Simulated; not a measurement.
# As4Fe2, a composed functional: a self-consistent calculation at fixed positions

Program: an electronic-structure code (development build), plane waves with its own PAW datasets. The cell is a crystal's, with a point defect. It was generated, and needn't be a real material.

## Input

Lengths are in Å, energies in eV and positions fractional. Keys for the starting density, mixing and convergence are left out.

```yaml
crystal:
  lattice:
    - [3.76405, 0.091545, 0.095744]
    - [0.091545, 3.709598, 0.009282]
    - [0.196097, 0.01901, 7.561763]
  atoms:
    - { symbol: As, position: [0.961088, 0.517916, 0.329563] }
    - { symbol: Fe, position: [0.496933, 0.998617, 0.66919] }
    - { symbol: As, position: [0.005355, 0.018693, 0.010596] }
    - { symbol: As, position: [0.506526, 0.462495, 0.011465] }
    - { symbol: Fe, position: [0.006238, 0.535511, 0.749114] }
    - { symbol: As, position: [0.532931, 0.991941, 0.274404] }
kpoints:
  mp_grid: { grid: [5, 5, 3], shift: [0.0, 0.0, 0.0] }
magnetization:
  spin_polarized: false
scf:
  occupations: { method: fermi_dirac }
  lower_state_search: "off"
hamiltonian:
  pseudopotentials: { kind: paw }
  xc: { exchange: { slater: 0.74, pbe: 0.26 }, correlation: lyp }
basis:
  ecutwfc: 420
```

## Result

- Free energy: -27895.5975 eV per cell, -4649.2663 eV per atom (its zero depends on the PAW datasets)
- Energy extrapolated to zero smearing: -27895.4152 eV per cell
- Valence electrons: 92
- k-points at the start of the run: 38
- Spin: not polarised

Electrons near each atom are the smooth valence density's integral over a sphere (radii in Å: As 1.40, Fe 1.40). The spheres may overlap, only waves up to 11 Å⁻¹ are summed, and the values aren't ionic charges.

| Atom | Electrons |
|---|---|
| As 1 | 14.02 |
| Fe 2 | 15.15 |
| As 3 | 14.21 |
| As 4 | 14.19 |
| Fe 5 | 15.38 |
| As 6 | 14.18 |

Long-wave Fourier components of the smooth valence density, as its integral over the cell times exp(-iG·r), in electrons:

| h k l | d, Å | Re | Im |
|---|---|---|---|
| 0 0 1 | 7.554 | 11.5 | 0.40 |
| 0 0 2 | 3.777 | -14.0 | -1.08 |
| 1 0 0 | 3.757 | -0.05 | 4.39 |
| 0 1 0 | 3.706 | 0.57 | 0.83 |
| 1 0 1 | 3.435 | 7.65 | 1.47 |
| 0 1 1 | 3.332 | -3.56 | -6.88 |
| 0 1 -1 | 3.323 | -0.62 | -2.04 |
| 1 0 -1 | 3.297 | -2.68 | -4.17 |
| 1 0 2 | 2.735 | -3.90 | 11.6 |
| 1 1 0 | 2.705 | -21.0 | 3.11 |
| 0 1 2 | 2.650 | -0.27 | -20.3 |
| 0 1 -2 | 2.641 | 2.45 | 7.09 |
| 1 0 -2 | 2.598 | 1.43 | -15.9 |
| 1 1 1 | 2.579 | 26.3 | -2.78 |

This state isn't known to be the ground state.
